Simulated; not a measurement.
# Cd2P2Se6, PBEsol: a self-consistent calculation at fixed positions

Program: an electronic-structure code (development build), plane waves with its own PAW datasets. The cell is a known structure type with other elements put in, then strained and with its atoms displaced. It was generated, and needn't be a real material.

## Input

Lengths are in Å, energies in eV and positions fractional. Keys for the starting density, mixing and convergence are left out.

```yaml
crystal:
  lattice:
    - [3.359425, 5.543675, -0.06378]
    - [-3.16349, 5.430552, 0.015525]
    - [-3.311581, 1.743392, 6.675478]
  atoms:
    - { symbol: Cd, position: [0.292852, 0.360735, 0.973796] }
    - { symbol: Cd, position: [0.697681, 0.657062, 0.027133] }
    - { symbol: P, position: [0.069794, 0.861555, 0.166559] }
    - { symbol: P, position: [0.960329, 0.096201, 0.842475] }
    - { symbol: Se, position: [0.708046, 0.12322, 0.239999] }
    - { symbol: Se, position: [0.145838, 0.477451, 0.269829] }
    - { symbol: Se, position: [0.407676, 0.858627, 0.237555] }
    - { symbol: Se, position: [0.218471, 0.849262, 0.774948] }
    - { symbol: Se, position: [0.95916, 0.42858, 0.737396] }
    - { symbol: Se, position: [0.623146, 0.157889, 0.744895] }
kpoints:
  mp_grid: { grid: [4, 4, 3], shift: [0.5, 0.5, 0.5] }
magnetization:
  spin_polarized: false
scf:
  occupations: { method: fermi_dirac, width: 0.0575 }
  lower_state_search: "off"
hamiltonian:
  pseudopotentials: { kind: paw }
  xc: pbesol
basis:
  ecutwfc: 420
```

## Result

- Free energy: -50392.8227 eV per cell, -5039.2823 eV per atom (its zero depends on the PAW datasets)
- Energy extrapolated to zero smearing: -50392.8227 eV per cell
- Valence electrons: 146
- k-points at the start of the run: 24
- Spin: not polarised

Electrons near each atom are the smooth valence density's integral over a sphere (radii in Å: Cd 1.40, P 1.39, Se 1.40). The spheres may overlap, only waves up to 11 Å⁻¹ are summed, and the values aren't ionic charges.

| Atom | Electrons |
|---|---|
| Cd 1 | 18.95 |
| Cd 2 | 18.61 |
| P 3 | 5.35 |
| P 4 | 6.45 |
| Se 5 | 14.96 |
| Se 6 | 15.34 |
| Se 7 | 15.12 |
| Se 8 | 15.50 |
| Se 9 | 15.53 |
| Se 10 | 15.22 |

Long-wave Fourier components of the smooth valence density, as the integral over the cell of the density times exp(-iG·r), in electrons:

| h k l | d, Å | Re | Im |
|---|---|---|---|
| 0 0 1 | 6.642 | 40.8 | -0.21 |
| 1 0 0 | 5.436 | -4.16 | -6.52 |
| 0 1 1 | 5.342 | 1.67 | 2.86 |
| 1 1 0 | 5.299 | -13.6 | 7.69 |
| 1 0 -1 | 4.997 | -7.71 | -14.8 |
| 0 1 0 | 4.795 | -7.23 | -5.35 |
| 1 1 1 | 4.788 | -5.90 | 7.58 |
| 0 1 2 | 3.729 | -18.6 | 5.70 |
| 1 1 -1 | 3.703 | -16.9 | -9.50 |
| 1 0 1 | 3.702 | -9.47 | 10.1 |
| 0 0 2 | 3.321 | -42.6 | 0.59 |
| 1 0 -2 | 3.304 | -23.8 | 0.14 |
| 1 -1 -1 | 3.259 | 3.17 | 3.35 |
| 2 1 0 | 3.238 | -2.95 | -2.83 |

This state isn't known to be the ground state.
